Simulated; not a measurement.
# OSnP3, HSE06: a self-consistent calculation at fixed positions

Program: an electronic-structure code (development build), plane waves with its own PAW datasets. The cell is a known structure type with other elements put in, at an estimated volume. It was generated, and needn't be a real material.

## Input

Lengths are in Å, energies in eV and positions fractional. Keys for the starting density, mixing and convergence are left out.

```yaml
crystal:
  lattice:
    - [4.460101, 0.0, 0.0]
    - [0.0, 4.460101, 0.0]
    - [0.0, 0.0, 4.460101]
  atoms:
    - { symbol: O, position: [0.5, 0.5, 0.5] }
    - { symbol: Sn, position: [0.0, 0.0, 0.0] }
    - { symbol: P, position: [0.0, 0.5, 0.5] }
    - { symbol: P, position: [0.5, 0.0, 0.5] }
    - { symbol: P, position: [0.5, 0.5, 0.0] }
kpoints:
  mp_grid: { grid: [3, 3, 3], shift: [0, 0, 0] }
magnetization:
  spin_polarized: false
scf:
  occupations: { method: fermi_dirac }
hamiltonian:
  pseudopotentials: { kind: paw }
  xc: hse06
basis:
  ecutwfc: 420
```

## Result

The hybrid ran on the mesh above. Its free energy and density were then corrected to a 4×4×4 mesh, by adding the change that a PBE run showed between the two meshes.

- Free energy: -8857.6817 eV per cell, -1771.5363 eV per atom (its zero depends on the PAW datasets)
- Valence electrons: 35
- k-points at the start of the run: 4
- Spin: not polarised

Electrons near each atom are the smooth valence density's integral over a sphere (radii in Å: O 0.95, Sn 1.40, P 1.39). The spheres may overlap, only waves up to 11 Å⁻¹ are summed, and the values aren't ionic charges.

| Atom | Electrons |
|---|---|
| O 1 | 5.58 |
| Sn 2 | 11.96 |
| P 3 | 4.04 |
| P 4 | 4.04 |
| P 5 | 4.04 |

Long-wave Fourier components of the smooth valence density, as its integral over the cell times exp(-iG·r), in electrons:

| h k l | d, Å | Re | Im |
|---|---|---|---|
| 0 0 1 | 4.460 | 2.38 | 0.00 |
| 0 1 0 | 4.460 | 2.38 | 0.00 |
| 1 0 0 | 4.460 | 2.38 | 0.00 |
| 0 1 1 | 3.154 | 11.0 | 0.00 |
| 0 1 -1 | 3.154 | 11.0 | 0.00 |
| 1 0 1 | 3.154 | 11.0 | 0.00 |
| 1 0 -1 | 3.154 | 11.0 | 0.00 |
| 1 1 0 | 3.154 | 11.0 | 0.00 |
| 1 -1 0 | 3.154 | 11.0 | 0.00 |
| 1 1 1 | 2.575 | 6.25 | 0.00 |
| 1 1 -1 | 2.575 | 6.25 | 0.00 |
| 1 -1 1 | 2.575 | 6.25 | 0.00 |
| 1 -1 -1 | 2.575 | 6.25 | 0.00 |
| 0 0 2 | 2.230 | 11.2 | 0.00 |

This state isn't known to be the ground state.
